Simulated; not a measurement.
# Ba8Pd4O12, r2SCAN: a self-consistent calculation at fixed positions

Program: an electronic-structure code (development build), plane waves with its own PAW datasets. The cell is a slab in vacuum. It was generated, and needn't be a real material.

## Input

Lengths are in Å, energies in eV and positions fractional. Keys for the starting density, mixing and convergence are left out.

```yaml
crystal:
  lattice:
    - [4.127012, 0.0, 0.0]
    - [-2.089257, 7.019279, 0.0]
    - [0.0, 0.0, 25.709219]
  atoms:
    - { symbol: Ba, position: [0.324617, 0.67874, 0.017475], spin: 0.0 }
    - { symbol: Ba, position: [0.290224, 0.5546, 0.160758], spin: 0.0 }
    - { symbol: Ba, position: [0.172514, 0.398523, 0.305373], spin: 0.0 }
    - { symbol: Ba, position: [0.133177, 0.228668, 0.452259], spin: 0.0 }
    - { symbol: Ba, position: [0.614841, 0.243387, 0.055218], spin: 0.0 }
    - { symbol: Ba, position: [0.524146, 0.08283, 0.204701], spin: 0.0 }
    - { symbol: Ba, position: [0.461052, 0.912049, 0.346168], spin: 0.0 }
    - { symbol: Ba, position: [0.410455, 0.76839, 0.491322], spin: 0.0 }
    - { symbol: Pd, position: [0.967348, 0.883392, 0.109697], spin: 1.0 }
    - { symbol: Pd, position: [0.86387, 0.724117, 0.257917], spin: 1.0 }
    - { symbol: Pd, position: [0.777847, 0.570155, 0.40036], spin: 1.0 }
    - { symbol: Pd, position: [0.716696, 0.424022, 0.539755], spin: 1.0 }
    - { symbol: O, position: [0.404569, 0.867275, 0.10583], spin: 0.0 }
    - { symbol: O, position: [0.395039, 0.712155, 0.248151], spin: 0.0 }
    - { symbol: O, position: [0.278601, 0.578913, 0.405791], spin: 0.0 }
    - { symbol: O, position: [0.223719, 0.427054, 0.545426], spin: 0.0 }
    - { symbol: O, position: [0.069123, 0.155206, 0.13335], spin: 0.0 }
    - { symbol: O, position: [0.020539, 0.999413, 0.273024], spin: 0.0 }
    - { symbol: O, position: [0.918329, 0.857792, 0.42228], spin: 0.0 }
    - { symbol: O, position: [0.876906, 0.701311, 0.56217], spin: 0.0 }
    - { symbol: O, position: [0.792801, 0.604718, 0.0814], spin: 0.0 }
    - { symbol: O, position: [0.745837, 0.476633, 0.230602], spin: 0.0 }
    - { symbol: O, position: [0.637865, 0.277334, 0.373158], spin: 0.0 }
    - { symbol: O, position: [0.573412, 0.15318, 0.51759], spin: 0.0 }
kpoints:
  mp_grid: { grid: [5, 3, 1], shift: [0.0, 0.5, 0.0] }
magnetization:
  spin_polarized: true
scf:
  occupations: { method: cold, width: 0.0779 }
hamiltonian:
  pseudopotentials: { kind: paw }
  xc: r2scan
basis:
  ecutwfc: 500
```

## Result

- Free energy: -82493.0080 eV per cell, -3437.2087 eV per atom (its zero depends on the PAW datasets)
- Energy extrapolated to zero smearing: -82493.0085 eV per cell
- Valence electrons: 224
- k-points at the start of the run: 8
- Spin: collinear

Electrons near each atom are the smooth valence density's integral over a sphere (radii in Å: Ba 1.40, Pd 1.40, O 0.95). The spheres may overlap, only waves up to 11 Å⁻¹ are summed, and the values aren't ionic charges. The spin moments are the program's own, from other spheres that don't overlap.

| Atom | Electrons | Spin moment, μB |
|---|---|---|
| Ba 1 | 7.38 | -0.01 |
| Ba 2 | 7.43 | 0.00 |
| Ba 3 | 7.40 | 0.00 |
| Ba 4 | 7.41 | 0.00 |
| Ba 5 | 7.35 | -0.03 |
| Ba 6 | 7.38 | 0.00 |
| Ba 7 | 7.39 | 0.00 |
| Ba 8 | 7.40 | 0.01 |
| Pd 9 | 17.75 | 0.02 |
| Pd 10 | 17.89 | 0.00 |
| Pd 11 | 17.38 | 0.04 |
| Pd 12 | 17.36 | 0.48 |
| O 13 | 5.74 | 0.00 |
| O 14 | 5.72 | 0.00 |
| O 15 | 5.68 | 0.01 |
| O 16 | 5.55 | 0.34 |
| O 17 | 5.62 | -0.01 |
| O 18 | 5.67 | 0.00 |
| O 19 | 5.61 | 0.01 |
| O 20 | 5.43 | 0.64 |
| O 21 | 5.64 | 0.01 |
| O 22 | 5.71 | 0.00 |
| O 23 | 5.59 | 0.01 |
| O 24 | 5.58 | 0.19 |

Long-wave Fourier components of the smooth valence density, as its integral over the cell times exp(-iG·r), in electrons:

| h k l | d, Å | Re | Im |
|---|---|---|---|
| 0 0 1 | 25.709 | -38.0 | -113 |
| 0 0 2 | 12.855 | 24.4 | -16.8 |
| 0 0 3 | 8.570 | -27.0 | -15.9 |
| 0 1 0 | 7.019 | -25.7 | 31.6 |
| 0 1 1 | 6.771 | 58.7 | 9.99 |
| 0 1 -1 | 6.771 | 4.49 | 12.1 |
| 0 0 4 | 6.427 | 6.65 | -25.9 |
| 0 1 2 | 6.161 | -14.0 | -24.9 |
| 0 1 -2 | 6.161 | -17.7 | -0.28 |
| 0 1 3 | 5.430 | 1.77 | -5.83 |
| 0 1 -3 | 5.430 | -6.28 | 19.5 |
| 0 0 5 | 5.142 | -11.8 | 0.09 |
| 0 1 4 | 4.740 | -12.4 | 3.83 |
| 0 1 -4 | 4.740 | -9.85 | -5.45 |

This state isn't known to be the ground state.
